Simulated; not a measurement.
# Na16F15, PBEsol: a self-consistent calculation at fixed positions

Program: an electronic-structure code (development build), plane waves with its own PAW datasets. The cell is a crystal's, with a point defect. It was generated, and needn't be a real material.

## Input

Lengths are in Å, energies in eV and positions fractional. Keys for the starting density, mixing and convergence are left out.

```yaml
crystal:
  lattice:
    - [-4.58718284, 4.58718284, 4.58718284]
    - [4.58718284, -4.58718284, 4.58718284]
    - [4.58718284, 4.58718284, -4.58718284]
  atoms:
    - { symbol: Na, position: [0.0, 0.0, 0.0] }
    - { symbol: Na, position: [0.0, 0.25, 0.75] }
    - { symbol: Na, position: [0.0, 0.5, 0.5] }
    - { symbol: Na, position: [0.0, 0.75, 0.25] }
    - { symbol: Na, position: [0.25, 0.0, 0.75] }
    - { symbol: Na, position: [0.25, 0.25, 0.5] }
    - { symbol: Na, position: [0.25, 0.5, 0.25] }
    - { symbol: Na, position: [0.25, 0.75, 0.0] }
    - { symbol: Na, position: [0.5, 0.0, 0.5] }
    - { symbol: Na, position: [0.5, 0.25, 0.25] }
    - { symbol: Na, position: [0.5, 0.5, 0.0] }
    - { symbol: Na, position: [0.5, 0.75, 0.75] }
    - { symbol: Na, position: [0.75, 0.0, 0.25] }
    - { symbol: Na, position: [0.75, 0.25, 0.0] }
    - { symbol: Na, position: [0.75, 0.5, 0.75] }
    - { symbol: Na, position: [0.75, 0.75, 0.5] }
    - { symbol: F, position: [0.5, 0.5, 0.5] }
    - { symbol: F, position: [0.5, 0.75, 0.25] }
    - { symbol: F, position: [0.5, 0.0, 0.0] }
    - { symbol: F, position: [0.5, 0.25, 0.75] }
    - { symbol: F, position: [0.75, 0.5, 0.25] }
    - { symbol: F, position: [0.75, 0.75, 0.0] }
    - { symbol: F, position: [0.75, 0.0, 0.75] }
    - { symbol: F, position: [0.75, 0.25, 0.5] }
    - { symbol: F, position: [0.0, 0.5, 0.0] }
    - { symbol: F, position: [0.0, 0.75, 0.75] }
    - { symbol: F, position: [0.0, 0.0, 0.5] }
    - { symbol: F, position: [0.0, 0.25, 0.25] }
    - { symbol: F, position: [0.25, 0.5, 0.75] }
    - { symbol: F, position: [0.25, 0.75, 0.5] }
    - { symbol: F, position: [0.25, 0.0, 0.25] }
kpoints:
  mp_grid: { grid: [3, 3, 3], shift: [0.0, 0.0, 0.0] }
magnetization:
  spin_polarized: true
  initial_magnetization: 1.0
scf:
  occupations: { method: fermi_dirac }
hamiltonian:
  pseudopotentials: { kind: paw }
  xc: pbesol
basis:
  ecutwfc: 420
```

## Result

- Free energy: -35658.6051 eV per cell, -1150.2776 eV per atom (its zero depends on the PAW datasets)
- Energy extrapolated to zero smearing: -35658.6009 eV per cell
- Valence electrons: 249
- k-points at the start of the run: 4
- Spin: collinear

Electrons near each atom are the smooth valence density's integral over a sphere (radii in Å: Na 1.40, F 0.96). The spheres may overlap, only waves up to 11 Å⁻¹ are summed, and the values aren't ionic charges. The spin moments are the program's own, from other spheres that don't overlap.

| Atom | Electrons | Spin moment, μB |
|---|---|---|
| Na 1 | 8.48 | 0.01 |
| Na 2 | 8.48 | 0.01 |
| Na 3 | 8.50 | 0.00 |
| Na 4 | 8.50 | 0.00 |
| Na 5 | 8.48 | 0.01 |
| Na 6 | 8.50 | 0.00 |
| Na 7 | 8.48 | 0.01 |
| Na 8 | 8.50 | 0.00 |
| Na 9 | 8.50 | 0.00 |
| Na 10 | 8.48 | 0.01 |
| Na 11 | 8.48 | 0.01 |
| Na 12 | 8.50 | 0.00 |
| Na 13 | 8.50 | 0.00 |
| Na 14 | 8.50 | 0.00 |
| Na 15 | 8.50 | 0.00 |
| Na 16 | 8.50 | 0.00 |
| F 17 | 6.72 | 0.01 |
| F 18 | 6.72 | 0.01 |
| F 19 | 6.72 | 0.01 |
| F 20 | 6.72 | 0.01 |
| F 21 | 6.72 | 0.01 |
| F 22 | 6.72 | 0.00 |
| F 23 | 6.72 | 0.01 |
| F 24 | 6.72 | 0.00 |
| F 25 | 6.72 | 0.01 |
| F 26 | 6.72 | 0.01 |
| F 27 | 6.72 | 0.01 |
| F 28 | 6.72 | 0.01 |
| F 29 | 6.72 | 0.01 |
| F 30 | 6.72 | 0.00 |
| F 31 | 6.72 | 0.01 |

Long-wave Fourier components of the smooth valence density, as its integral over the cell times exp(-iG·r), in electrons:

| h k l | d, Å | Re | Im |
|---|---|---|---|
| 0 0 1 | 6.487 | -6.69 | 0.00 |
| 0 1 0 | 6.487 | 0.00 | 6.69 |
| 0 1 -1 | 6.487 | 0.00 | 6.69 |
| 1 0 0 | 6.487 | 0.00 | 6.69 |
| 1 0 -1 | 6.487 | 0.00 | 6.69 |
| 1 -1 0 | 6.487 | -6.69 | 0.00 |
| 1 1 -1 | 4.587 | 6.37 | 0.00 |
| 1 -1 1 | 4.587 | -6.37 | 0.00 |
| 1 -1 -1 | 4.587 | -6.37 | 0.00 |
| 0 1 1 | 3.745 | 0.00 | 6.02 |
| 0 1 -2 | 3.745 | 0.00 | 6.02 |
| 0 2 -1 | 3.745 | 6.02 | 0.00 |
| 1 0 1 | 3.745 | 0.00 | 6.02 |
| 1 0 -2 | 3.745 | 0.00 | 6.02 |

This state isn't known to be the ground state.
